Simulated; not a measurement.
# Mo2Hg2, a composed functional: a self-consistent calculation at fixed positions

Program: an electronic-structure code (development build), plane waves with its own PAW datasets. The cell is a known structure type with other elements put in, at an estimated volume. It was generated, and needn't be a real material.

## Input

Lengths are in Å, energies in eV and positions fractional. Keys for the starting density, mixing and convergence are left out.

```yaml
crystal:
  lattice:
    - [0.0, 3.57464759, 0.0]
    - [3.57464759, 0.0, 0.0]
    - [1.78732379, 1.78732379, -6.11339873]
  atoms:
    - { symbol: Mo, position: [0.0, 0.0, 0.0] }
    - { symbol: Mo, position: [0.75, 0.25, 0.5] }
    - { symbol: Hg, position: [0.5, 0.5, 0.0] }
    - { symbol: Hg, position: [0.25, 0.75, 0.5] }
kpoints:
  mp_grid: { grid: [5, 5, 3], shift: [0.0, 0.0, 0.0] }
magnetization:
  spin_polarized: false
scf:
  occupations: { method: fermi_dirac }
  lower_state_search: "off"
hamiltonian:
  pseudopotentials: { kind: paw }
  xc: { exchange: r2scan, correlation: pbesol }
basis:
  ecutwfc: 500
```

## Result

- Free energy: -37625.5240 eV per cell, -9406.3810 eV per atom (its zero depends on the PAW datasets)
- Energy extrapolated to zero smearing: -37625.4079 eV per cell
- Valence electrons: 68
- k-points at the start of the run: 24
- Spin: not polarised

Electrons near each atom are the smooth valence density's integral over a sphere (radii in Å: Mo 1.40, Hg 1.40). The spheres may overlap, only waves up to 11 Å⁻¹ are summed, and the values aren't ionic charges.

| Atom | Electrons |
|---|---|
| Mo 1 | 12.65 |
| Mo 2 | 12.65 |
| Hg 3 | 19.09 |
| Hg 4 | 19.09 |

Long-wave Fourier components of the smooth valence density, as its integral over the cell times exp(-iG·r), in electrons:

| h k l | d, Å | Re | Im |
|---|---|---|---|
| 0 1 1 | 3.431 | -5.10 | -5.10 |
| 1 0 1 | 3.431 | -5.10 | 5.10 |
| 0 1 0 | 3.431 | -5.10 | 5.10 |
| 1 0 0 | 3.431 | -5.10 | -5.10 |
| 0 0 2 | 3.057 | 41.1 | 0.00 |
| 0 1 2 | 2.687 | -4.56 | 4.56 |
| 0 1 -1 | 2.687 | -4.56 | -4.56 |
| 1 0 2 | 2.687 | -4.56 | -4.56 |
| 1 0 -1 | 2.687 | -4.56 | 4.56 |
| 1 -1 1 | 2.336 | 30.4 | 0.00 |
| 1 -1 -1 | 2.336 | 30.4 | 0.00 |
| 1 1 0 | 2.336 | 30.4 | 0.00 |
| 1 1 2 | 2.336 | 30.4 | 0.00 |
| 0 1 3 | 2.018 | -3.28 | -3.28 |

This state isn't known to be the ground state.
